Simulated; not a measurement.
# Cu4Zn2Sn2S8, a composed functional: a self-consistent calculation at fixed positions

Program: an electronic-structure code (development build), plane waves with its own PAW datasets. The cell is a slab in vacuum. It was generated, and needn't be a real material.

## Input

Lengths are in Å, energies in eV and positions fractional. Keys for the starting density, mixing and convergence are left out.

```yaml
crystal:
  lattice:
    - [5.357806, 0.0, 0.0]
    - [2.715291, -6.05717, 0.0]
    - [0.0, 0.0, 26.14413065]
  atoms:
    - { symbol: Cu, position: [0.008345, 0.035345, 0.32512078] }
    - { symbol: Cu, position: [0.735928, 0.444185, 0.50339733] }
    - { symbol: Cu, position: [0.680436, 0.62671, 0.36784219] }
    - { symbol: Cu, position: [0.508413, 0.973509, 0.54748506] }
    - { symbol: Zn, position: [0.074549, 0.838501, 0.45194086] }
    - { symbol: Zn, position: [0.885762, 0.210214, 0.64934085] }
    - { symbol: Sn, position: [0.370787, 0.19296, 0.40385425] }
    - { symbol: Sn, position: [0.13752, 0.635439, 0.60334882] }
    - { symbol: S, position: [0.164863, 0.107273, 0.48975964] }
    - { symbol: S, position: [0.955806, 0.523499, 0.67487923] }
    - { symbol: S, position: [0.114164, 0.323876, 0.34282869] }
    - { symbol: S, position: [0.851998, 0.703303, 0.53138948] }
    - { symbol: S, position: [0.814926, 0.901721, 0.39807409] }
    - { symbol: S, position: [0.575483, 0.320543, 0.57633587] }
    - { symbol: S, position: [0.511232, 0.475276, 0.42626471] }
    - { symbol: S, position: [0.306882, 0.908211, 0.6258093] }
kpoints:
  mp_grid: { grid: [4, 3, 1], shift: [0.0, 0.5, 0.0] }
magnetization:
  spin_polarized: false
scf:
  occupations: { method: fermi_dirac }
  lower_state_search: "off"
hamiltonian:
  pseudopotentials: { kind: paw }
  xc: { exchange: b88, correlation: pbe }
efield:
  axis: 3
  dipole_correction: true
basis:
  ecutwfc: 420
```

## Result

- Free energy: -52524.5551 eV per cell, -3282.7847 eV per atom (its zero depends on the PAW datasets)
- Energy extrapolated to zero smearing: -52524.5177 eV per cell
- Valence electrons: 176
- k-points at the start of the run: 7
- Spin: not polarised

Electrons near each atom are the smooth valence density's integral over a sphere (radii in Å: Cu 1.40, Zn 1.40, Sn 1.40, S 1.32). The spheres may overlap, only waves up to 11 Å⁻¹ are summed, and the values aren't ionic charges.

| Atom | Electrons |
|---|---|
| Cu 1 | 18.24 |
| Cu 2 | 18.68 |
| Cu 3 | 18.48 |
| Cu 4 | 18.88 |
| Zn 5 | 11.79 |
| Zn 6 | 11.09 |
| Sn 7 | 12.70 |
| Sn 8 | 12.40 |
| S 9 | 5.36 |
| S 10 | 5.29 |
| S 11 | 5.68 |
| S 12 | 5.71 |
| S 13 | 5.78 |
| S 14 | 5.33 |
| S 15 | 5.47 |
| S 16 | 5.30 |

Long-wave Fourier components of the smooth valence density, as its integral over the cell times exp(-iG·r), in electrons:

| h k l | d, Å | Re | Im |
|---|---|---|---|
| 0 0 1 | 26.144 | -136 | -16.3 |
| 0 0 2 | 13.072 | 49.7 | 16.3 |
| 0 0 3 | 8.715 | 19.4 | 0.26 |
| 0 0 4 | 6.536 | -32.2 | -18.1 |
| 0 1 0 | 6.057 | 6.62 | 0.41 |
| 0 1 1 | 5.901 | -2.09 | -12.3 |
| 0 1 -1 | 5.901 | -3.03 | 6.33 |
| 0 1 2 | 5.496 | -5.21 | 11.7 |
| 0 1 -2 | 5.496 | -3.94 | 1.87 |
| 0 0 5 | 5.229 | 3.63 | 22.8 |
| 0 1 3 | 4.974 | 4.93 | 4.30 |
| 0 1 -3 | 4.974 | 6.74 | -14.1 |
| 1 1 0 | 4.911 | 3.78 | -25.4 |
| 1 0 0 | 4.889 | 12.0 | 18.2 |

This state isn't known to be the ground state.
